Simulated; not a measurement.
# LaSe, r2SCAN: a self-consistent calculation at fixed positions

Program: an electronic-structure code (development build), plane waves with its own PAW datasets. The cell is a known structure type with other elements put in, at an estimated volume. It was generated, and needn't be a real material.

## Input

Lengths are in Å, energies in eV and positions fractional. Keys for the starting density, mixing and convergence are left out.

```yaml
crystal:
  lattice:
    - [0.0, 2.857978, 2.857978]
    - [2.857978, 0.0, 2.857978]
    - [2.857978, 2.857978, 0.0]
  atoms:
    - { symbol: La, position: [0.0, 0.0, 0.0] }
    - { symbol: Se, position: [0.5, 0.5, 0.5] }
kpoints:
  mp_grid: { grid: [5, 5, 5], shift: [0.0, 0.0, 0.0] }
magnetization:
  spin_polarized: false
scf:
  occupations: { method: tetrahedron }
  lower_state_search: "off"
hamiltonian:
  pseudopotentials: { kind: paw }
  xc: r2scan
basis:
  ecutwfc: 500
```

## Result

- Free energy: -11746.7412 eV per cell, -5873.3706 eV per atom (its zero depends on the PAW datasets)
- Valence electrons: 27
- k-points at the start of the run: 10
- Spin: not polarised

Electrons near each atom are the smooth valence density's integral over a sphere (radii in Å: La 1.40, Se 1.40). The spheres may overlap, only waves up to 11 Å⁻¹ are summed, and the values aren't ionic charges.

| Atom | Electrons |
|---|---|
| La 1 | 8.36 |
| Se 2 | 15.46 |

Long-wave Fourier components of the smooth valence density, as its integral over the cell times exp(-iG·r), in electrons:

| h k l | d, Å | Re | Im |
|---|---|---|---|
| 0 0 1 | 3.300 | -6.94 | 0.00 |
| 0 1 0 | 3.300 | -6.94 | 0.00 |
| 1 0 0 | 3.300 | -6.94 | 0.00 |
| 1 1 1 | 3.300 | -6.94 | 0.00 |
| 0 1 1 | 2.858 | 14.3 | 0.00 |
| 1 0 1 | 2.858 | 14.3 | 0.00 |
| 1 1 0 | 2.858 | 14.3 | 0.00 |
| 1 2 1 | 2.021 | 9.31 | 0.00 |
| 2 1 1 | 2.021 | 9.31 | 0.00 |
| 0 1 -1 | 2.021 | 9.31 | 0.00 |
| 1 0 -1 | 2.021 | 9.31 | 0.00 |
| 1 1 2 | 2.021 | 9.31 | 0.00 |
| 1 -1 0 | 2.021 | 9.31 | 0.00 |
| 0 1 2 | 1.723 | -5.93 | 0.00 |

This state isn't known to be the ground state.
